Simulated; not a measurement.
# F6MoNaW, a composed functional +U: a self-consistent calculation at fixed positions

Program: an electronic-structure code (development build), plane waves with its own PAW datasets. The cell is a crystal's, with a point defect. It was generated, and needn't be a real material.

## Input

Lengths are in Å, energies in eV and positions fractional. Keys for the starting density, mixing and convergence are left out.

```yaml
crystal:
  lattice:
    - [0.001948, 4.277171, 4.245505]
    - [4.276247, 0.020141, 4.227312]
    - [4.283159, 4.265891, 0.013228]
  atoms:
    - { symbol: F, position: [0.792173, 0.211837, 0.217692] }
    - { symbol: F, position: [0.236048, 0.809778, 0.199678] }
    - { symbol: F, position: [0.198701, 0.769966, 0.813287] }
    - { symbol: F, position: [0.790309, 0.214677, 0.794643] }
    - { symbol: F, position: [0.214714, 0.201825, 0.799129] }
    - { symbol: F, position: [0.774369, 0.806717, 0.234021] }
    - { symbol: Mo, position: [0.022892, 0.961187, 0.01536] }
    - { symbol: Na, position: [0.505967, 0.488066, 0.507865] }
    - { symbol: W, position: [0.365616, 0.296265, 0.176903] }
kpoints:
  mp_grid: { grid: [4, 4, 4], shift: [0.0, 0.5, 0.5] }
magnetization:
  spin_polarized: false
scf:
  occupations: { method: cold, width: 0.0142 }
  lower_state_search: "off"
hamiltonian:
  pseudopotentials: { kind: paw }
  xc: { exchange: { rpbe: 0.85, b88: 0.15 }, correlation: pbe }
  hubbard:
    projectors: all-electron-ortho-atomic
    sites: [{ species: W, l: d, u_eff: 3.96 }]
total_charge: 1
basis:
  ecutwfc: 420
```

## Result

- Free energy: -21712.9358 eV per cell, -2412.5484 eV per atom (its zero depends on the PAW datasets)
- Energy extrapolated to zero smearing: -21712.9358 eV per cell
- Valence electrons: 78
- k-points at the start of the run: 32
- Spin: not polarised

Electrons near each atom are the smooth valence density's integral over a sphere (radii in Å: F 0.96, Mo 1.40, Na 1.40, W 1.40). The spheres may overlap, only waves up to 11 Å⁻¹ are summed, and the values aren't ionic charges.

| Atom | Electrons |
|---|---|
| F 1 | 6.73 |
| F 2 | 6.84 |
| F 3 | 6.87 |
| F 4 | 6.73 |
| F 5 | 6.76 |
| F 6 | 6.83 |
| Mo 7 | 15.15 |
| Na 8 | 8.18 |
| W 9 | 11.73 |

Eigenvalues of the Hubbard occupation matrices (for one spin):

- W 9 5d: 0.03 0.05 0.05 0.96 0.99

Long-wave Fourier components of the smooth valence density, as its integral over the cell times exp(-iG·r), in electrons:

| h k l | d, Å | Re | Im |
|---|---|---|---|
| 1 1 1 | 4.929 | 16.9 | 8.21 |
| 1 0 0 | 4.926 | 4.02 | -8.97 |
| 0 0 1 | 4.908 | 17.5 | -10.5 |
| 0 1 0 | 4.897 | 9.71 | -8.50 |
| 0 1 1 | 4.279 | 21.2 | -1.91 |
| 1 0 1 | 4.261 | 21.1 | -1.42 |
| 1 1 0 | 4.230 | 25.6 | 8.53 |
| 1 1 2 | 3.022 | 13.1 | -1.78 |
| 1 -1 0 | 3.016 | 11.6 | -5.79 |
| 2 1 1 | 3.013 | 7.51 | -5.31 |
| 1 0 -1 | 3.010 | 8.72 | -10.6 |
| 1 2 1 | 3.006 | 10.4 | -4.91 |
| 0 1 -1 | 2.991 | 11.1 | 0.18 |
| 1 2 2 | 2.579 | -2.61 | -5.59 |

This state isn't known to be the ground state.
